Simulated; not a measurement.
# NiHgCl3, PBE with spin-orbit coupling: a self-consistent calculation at fixed positions

Program: an electronic-structure code (development build), plane waves with its own PAW datasets. The cell is a known structure type with other elements put in, at an estimated volume. It was generated, and needn't be a real material.

## Input

Lengths are in Å, energies in eV and positions fractional. Keys for the starting density, mixing and convergence are left out.

```yaml
crystal:
  lattice:
    - [4.73247, 0.0, 0.0]
    - [0.0, 4.73247, 0.0]
    - [0.0, 0.0, 4.73247]
  atoms:
    - { symbol: Ni, position: [0.0, 0.0, 0.0], spin: 2, spin_axis: [1.0, 0.0, 0.0] }
    - { symbol: Hg, position: [0.5, 0.5, 0.5] }
    - { symbol: Cl, position: [0.0, 0.5, 0.5] }
    - { symbol: Cl, position: [0.5, 0.0, 0.5] }
    - { symbol: Cl, position: [0.5, 0.5, 0.0] }
kpoints:
  mp_grid: { grid: [4, 4, 4], shift: [0.5, 0.5, 0.5] }
magnetization:
  noncollinear: true
  spin_orbit: true
scf:
  occupations: { method: fermi_dirac }
hamiltonian:
  pseudopotentials: { kind: paw_fr }
  xc: pbe
basis:
  ecutwfc: 420
```

## Result

- Free energy: -22929.4710 eV per cell, -4585.8942 eV per atom (its zero depends on the PAW datasets)
- Energy extrapolated to zero smearing: -22929.3456 eV per cell
- Valence electrons: 59
- k-points at the start of the run: 6
- Spin: spinor wavefunctions
- Total spin moment of the cell: about (1.1, 0.0, 0.0) μB

Electrons near each atom are the smooth valence density's integral over a sphere (radii in Å: Ni 1.38, Hg 1.40, Cl 1.28). The spheres may overlap, only waves up to 11 Å⁻¹ are summed, and the values aren't ionic charges. The spin moments are the program's own, under a smooth weight round each atom that overlaps its neighbours', so an atom can show some of a neighbour's spin and they needn't add up to the total.

| Atom | Electrons | Spin moment (x, y, z), μB |
|---|---|---|
| Ni 1 | 16.65 | 0.94, 0.00, 0.00 |
| Hg 2 | 19.07 | 0.01, 0.00, 0.00 |
| Cl 3 | 6.37 | 0.01, 0.00, 0.00 |
| Cl 4 | 6.38 | 0.01, 0.00, 0.00 |
| Cl 5 | 6.38 | 0.01, 0.00, 0.00 |

Long-wave Fourier components of the smooth valence density, as its integral over the cell times exp(-iG·r), in electrons:

| h k l | d, Å | Re | Im |
|---|---|---|---|
| 0 0 1 | 4.732 | -5.76 | 0.00 |
| 0 1 0 | 4.732 | -5.76 | 0.00 |
| 1 0 0 | 4.732 | -5.76 | 0.00 |
| 0 1 1 | 3.346 | 23.6 | 0.00 |
| 0 1 -1 | 3.346 | 23.6 | 0.00 |
| 1 0 1 | 3.346 | 23.6 | 0.00 |
| 1 0 -1 | 3.346 | 23.6 | 0.00 |
| 1 1 0 | 3.346 | 23.6 | 0.00 |
| 1 -1 0 | 3.346 | 23.6 | 0.00 |
| 1 1 1 | 2.732 | 10.6 | 0.00 |
| 1 1 -1 | 2.732 | 10.6 | 0.00 |
| 1 -1 1 | 2.732 | 10.6 | 0.00 |
| 1 -1 -1 | 2.732 | 10.6 | 0.00 |
| 0 0 2 | 2.366 | 28.7 | 0.00 |

This state isn't known to be the ground state.
